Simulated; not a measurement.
# SbNiFe, revPBE: a self-consistent calculation at fixed positions

Program: an electronic-structure code (development build), plane waves with its own PAW datasets. The cell is a known structure type with other elements put in, then strained and with its atoms displaced. It was generated, and needn't be a real material.

## Input

Lengths are in Å, energies in eV and positions fractional. Keys for the starting density, mixing and convergence are left out.

```yaml
crystal:
  lattice:
    - [-0.126685, 2.866437, 2.867148]
    - [2.953758, -0.113559, 2.854022]
    - [2.953008, 2.852559, -0.112808]
  atoms:
    - { symbol: Sb, position: [0.97719, 0.000614, 0.065286] }
    - { symbol: Ni, position: [0.322532, 0.26952, 0.208406], spin: 2, spin_axis: [0.44603, -0.61384, -0.65135] }
    - { symbol: Fe, position: [0.57838, 0.501218, 0.432908], spin: 4, spin_axis: [-0.22258, -0.97454, 0.02709] }
kpoints:
  mp_grid: { grid: [5, 5, 5], shift: [0.5, 0.0, 0.0] }
magnetization:
  noncollinear: true
  spin_orbit: false
scf:
  occupations: { method: cold, width: 0.0705 }
hamiltonian:
  pseudopotentials: { kind: paw }
  xc: revpbe
basis:
  ecutwfc: 420
```

## Result

- Free energy: -16817.0239 eV per cell, -5605.6746 eV per atom (its zero depends on the PAW datasets)
- Energy extrapolated to zero smearing: -16817.0233 eV per cell
- Valence electrons: 49
- k-points at the start of the run: 63
- Spin: spinor wavefunctions
- Total spin moment of the cell: about (-0.6, -3.3, -0.1) μB

Electrons near each atom are the smooth valence density's integral over a sphere (radii in Å: Sb 1.40, Ni 1.38, Fe 1.40). The spheres may overlap, only waves up to 11 Å⁻¹ are summed, and the values aren't ionic charges. The spin moments are the program's own, under a smooth weight round each atom that overlaps its neighbours', so an atom can show some of a neighbour's spin and they needn't add up to the total.

| Atom | Electrons | Spin moment (x, y, z), μB |
|---|---|---|
| Sb 1 | 13.37 | 0.00, -0.02, 0.00 |
| Ni 2 | 18.08 | -0.08, -0.44, -0.01 |
| Fe 3 | 15.50 | -0.50, -2.69, -0.06 |

Long-wave Fourier components of the smooth valence density, as the integral over the cell of the density times exp(-iG·r), in electrons:

| h k l | d, Å | Re | Im |
|---|---|---|---|
| 1 0 0 | 3.459 | -7.42 | -5.79 |
| 0 1 0 | 3.443 | -4.15 | -14.3 |
| 0 0 1 | 3.442 | 1.63 | -22.9 |
| 1 1 1 | 3.270 | 1.68 | 11.8 |
| 0 1 1 | 3.013 | 5.02 | -0.85 |
| 1 1 0 | 2.914 | 7.11 | 3.18 |
| 1 0 1 | 2.913 | 6.32 | -0.45 |
| 1 -1 0 | 2.142 | 24.5 | -6.88 |
| 1 0 -1 | 2.142 | 19.1 | -11.0 |
| 0 1 -1 | 2.098 | 23.8 | -5.29 |
| 1 2 1 | 2.050 | 23.9 | -6.89 |
| 1 1 2 | 2.049 | 23.5 | -1.48 |
| 2 1 1 | 2.024 | 20.5 | -12.7 |
| 1 -1 -1 | 1.844 | 5.16 | 16.9 |

This state isn't known to be the ground state.
